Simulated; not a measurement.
# Hf2Si2S2, PBE: a self-consistent calculation at fixed positions

Program: an electronic-structure code (development build), plane waves with its own PAW datasets. The cell is a known structure type with other elements put in, at an estimated volume. It was generated, and needn't be a real material.

## Input

Lengths are in Å, energies in eV and positions fractional. Keys for the starting density, mixing and convergence are left out.

```yaml
crystal:
  lattice:
    - [3.571915, 0.0, 0.0]
    - [0.0, 3.571915, 0.0]
    - [0.0, 0.0, 8.186868]
  atoms:
    - { symbol: Hf, position: [0.0, 0.5, 0.259] }
    - { symbol: Hf, position: [0.5, 0.0, 0.741] }
    - { symbol: Si, position: [0.0, 0.0, 0.0] }
    - { symbol: Si, position: [0.5, 0.5, 0.0] }
    - { symbol: S, position: [0.0, 0.5, 0.615] }
    - { symbol: S, position: [0.5, 0.0, 0.385] }
kpoints:
  mp_grid: { grid: [5, 5, 3], shift: [0.0, 0.0, 0.0] }
magnetization:
  spin_polarized: false
scf:
  occupations: { method: fermi_dirac, width: 0.0548 }
  lower_state_search: "off"
hamiltonian:
  pseudopotentials: { kind: paw }
  xc: pbe
basis:
  ecutwfc: 420
```

## Result

- Free energy: -34525.0871 eV per cell, -5754.1812 eV per atom (its zero depends on the PAW datasets)
- Energy extrapolated to zero smearing: -34525.0779 eV per cell
- Valence electrons: 72
- k-points at the start of the run: 12
- Spin: not polarised

Electrons near each atom are the smooth valence density's integral over a sphere (radii in Å: Hf 1.40, Si 1.40, S 1.32). The spheres may overlap, only waves up to 11 Å⁻¹ are summed, and the values aren't ionic charges.

| Atom | Electrons |
|---|---|
| Hf 1 | 23.95 |
| Hf 2 | 23.95 |
| Si 3 | 3.65 |
| Si 4 | 3.65 |
| S 5 | 5.40 |
| S 6 | 5.40 |

Long-wave Fourier components of the smooth valence density, as its integral over the cell times exp(-iG·r), in electrons:

| h k l | d, Å | Re | Im |
|---|---|---|---|
| 0 0 1 | 8.187 | -3.99 | 0.00 |
| 0 0 2 | 4.093 | -35.6 | 0.00 |
| 0 1 1 | 3.274 | 0.00 | 32.6 |
| 0 1 -1 | 3.274 | 0.00 | -32.6 |
| 1 0 1 | 3.274 | 0.00 | -32.6 |
| 1 0 -1 | 3.274 | 0.00 | 32.6 |
| 0 0 3 | 2.729 | 9.25 | 0.00 |
| 0 1 2 | 2.691 | 0.00 | 0.73 |
| 0 1 -2 | 2.691 | 0.00 | -0.73 |
| 1 0 2 | 2.691 | 0.00 | -0.73 |
| 1 0 -2 | 2.691 | 0.00 | 0.73 |
| 1 1 0 | 2.526 | -33.0 | 0.00 |
| 1 -1 0 | 2.526 | -33.0 | 0.00 |
| 1 1 1 | 2.413 | 5.01 | 0.00 |

This state isn't known to be the ground state.
